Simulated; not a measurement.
# Mg16S15, r2SCAN: a self-consistent calculation at fixed positions

Program: an electronic-structure code (development build), plane waves with its own PAW datasets. The cell is a crystal's, with a point defect. It was generated, and needn't be a real material.

## Input

Lengths are in Å, energies in eV and positions fractional. Keys for the starting density, mixing and convergence are left out.

```yaml
crystal:
  lattice:
    - [-5.15039516, 5.15039516, 5.15039516]
    - [5.15039516, -5.15039516, 5.15039516]
    - [5.15039516, 5.15039516, -5.15039516]
  atoms:
    - { symbol: Mg, position: [0.998334793, 0.998334793, 0.0], spin: 0.1667 }
    - { symbol: Mg, position: [0.998334793, 0.25, 0.748334793], spin: 0.1667 }
    - { symbol: Mg, position: [0.0, 0.5, 0.5] }
    - { symbol: Mg, position: [0.0, 0.75, 0.25] }
    - { symbol: Mg, position: [0.25, 0.998334793, 0.748334793], spin: 0.1667 }
    - { symbol: Mg, position: [0.25, 0.25, 0.5] }
    - { symbol: Mg, position: [0.25, 0.501665207, 0.251665207], spin: 0.1667 }
    - { symbol: Mg, position: [0.25, 0.75, 0.0] }
    - { symbol: Mg, position: [0.5, 0.0, 0.5] }
    - { symbol: Mg, position: [0.501665207, 0.25, 0.251665207], spin: 0.1667 }
    - { symbol: Mg, position: [0.501665207, 0.501665207, 0.0], spin: 0.1667 }
    - { symbol: Mg, position: [0.5, 0.75, 0.75] }
    - { symbol: Mg, position: [0.75, 0.0, 0.25] }
    - { symbol: Mg, position: [0.75, 0.25, 0.0] }
    - { symbol: Mg, position: [0.75, 0.5, 0.75] }
    - { symbol: Mg, position: [0.75, 0.75, 0.5] }
    - { symbol: S, position: [0.5, 0.5, 0.5] }
    - { symbol: S, position: [0.5, 0.75, 0.25] }
    - { symbol: S, position: [0.5, 0.0, 0.0] }
    - { symbol: S, position: [0.5, 0.25, 0.75] }
    - { symbol: S, position: [0.75, 0.5, 0.25] }
    - { symbol: S, position: [0.75, 0.75, 0.0] }
    - { symbol: S, position: [0.75, 0.0, 0.75] }
    - { symbol: S, position: [0.75, 0.25, 0.5] }
    - { symbol: S, position: [0.0, 0.5, 0.0] }
    - { symbol: S, position: [0.0, 0.75, 0.75] }
    - { symbol: S, position: [0.0, 0.0, 0.5] }
    - { symbol: S, position: [0.0, 0.25, 0.25] }
    - { symbol: S, position: [0.25, 0.5, 0.75] }
    - { symbol: S, position: [0.25, 0.75, 0.5] }
    - { symbol: S, position: [0.25, 0.0, 0.25] }
kpoints:
  mp_grid: { grid: [3, 3, 3], shift: [0.5, 0.5, 0.5] }
magnetization:
  spin_polarized: true
scf:
  occupations: { method: fermi_dirac, width: 0.02 }
hamiltonian:
  pseudopotentials: { kind: paw }
  xc: r2scan
basis:
  ecutwfc: 500
total_charge: 1
```

## Result

- Free energy: -44466.8399 eV per cell, -1434.4142 eV per atom (its zero depends on the PAW datasets)
- Energy extrapolated to zero smearing: -44466.8399 eV per cell
- Valence electrons: 249
- k-points at the start of the run: 4
- Spin: collinear

Electrons near each atom are the smooth valence density's integral over a sphere (radii in Å: Mg 1.40, S 1.32). The spheres may overlap, only waves up to 11 Å⁻¹ are summed, and the values aren't ionic charges. The spin moments are the program's own, from other spheres that don't overlap.

| Atom | Electrons | Spin moment, μB |
|---|---|---|
| Mg 1 | 8.91 | 0.01 |
| Mg 2 | 8.91 | 0.01 |
| Mg 3 | 8.98 | 0.00 |
| Mg 4 | 8.98 | 0.00 |
| Mg 5 | 8.91 | 0.01 |
| Mg 6 | 8.98 | 0.00 |
| Mg 7 | 8.91 | 0.01 |
| Mg 8 | 8.98 | 0.00 |
| Mg 9 | 8.98 | 0.00 |
| Mg 10 | 8.91 | 0.01 |
| Mg 11 | 8.91 | 0.01 |
| Mg 12 | 8.98 | 0.00 |
| Mg 13 | 8.98 | 0.00 |
| Mg 14 | 8.98 | 0.00 |
| Mg 15 | 8.98 | 0.00 |
| Mg 16 | 8.98 | 0.00 |
| S 17 | 5.52 | 0.01 |
| S 18 | 5.52 | 0.01 |
| S 19 | 5.52 | 0.01 |
| S 20 | 5.52 | 0.01 |
| S 21 | 5.52 | 0.01 |
| S 22 | 5.53 | 0.01 |
| S 23 | 5.52 | 0.01 |
| S 24 | 5.53 | 0.01 |
| S 25 | 5.52 | 0.01 |
| S 26 | 5.52 | 0.01 |
| S 27 | 5.52 | 0.01 |
| S 28 | 5.52 | 0.01 |
| S 29 | 5.52 | 0.01 |
| S 30 | 5.53 | 0.01 |
| S 31 | 5.52 | 0.01 |

Long-wave Fourier components of the smooth valence density, as its integral over the cell times exp(-iG·r), in electrons:

| h k l | d, Å | Re | Im |
|---|---|---|---|
| 0 0 1 | 7.284 | -5.76 | 0.00 |
| 0 1 0 | 7.284 | 0.00 | 5.76 |
| 0 1 -1 | 7.284 | 0.00 | 5.76 |
| 1 0 0 | 7.284 | 0.00 | 5.76 |
| 1 0 -1 | 7.284 | 0.00 | 5.76 |
| 1 -1 0 | 7.284 | -5.76 | 0.00 |
| 1 1 -1 | 5.150 | 4.73 | 0.00 |
| 1 -1 1 | 5.150 | -4.73 | 0.00 |
| 1 -1 -1 | 5.150 | -4.73 | 0.00 |
| 0 1 1 | 4.205 | 0.00 | 4.48 |
| 0 1 -2 | 4.205 | 0.00 | 4.48 |
| 0 2 -1 | 4.205 | 4.48 | 0.00 |
| 1 0 1 | 4.205 | 0.00 | 4.48 |
| 1 0 -2 | 4.205 | 0.00 | 4.48 |

This state isn't known to be the ground state.
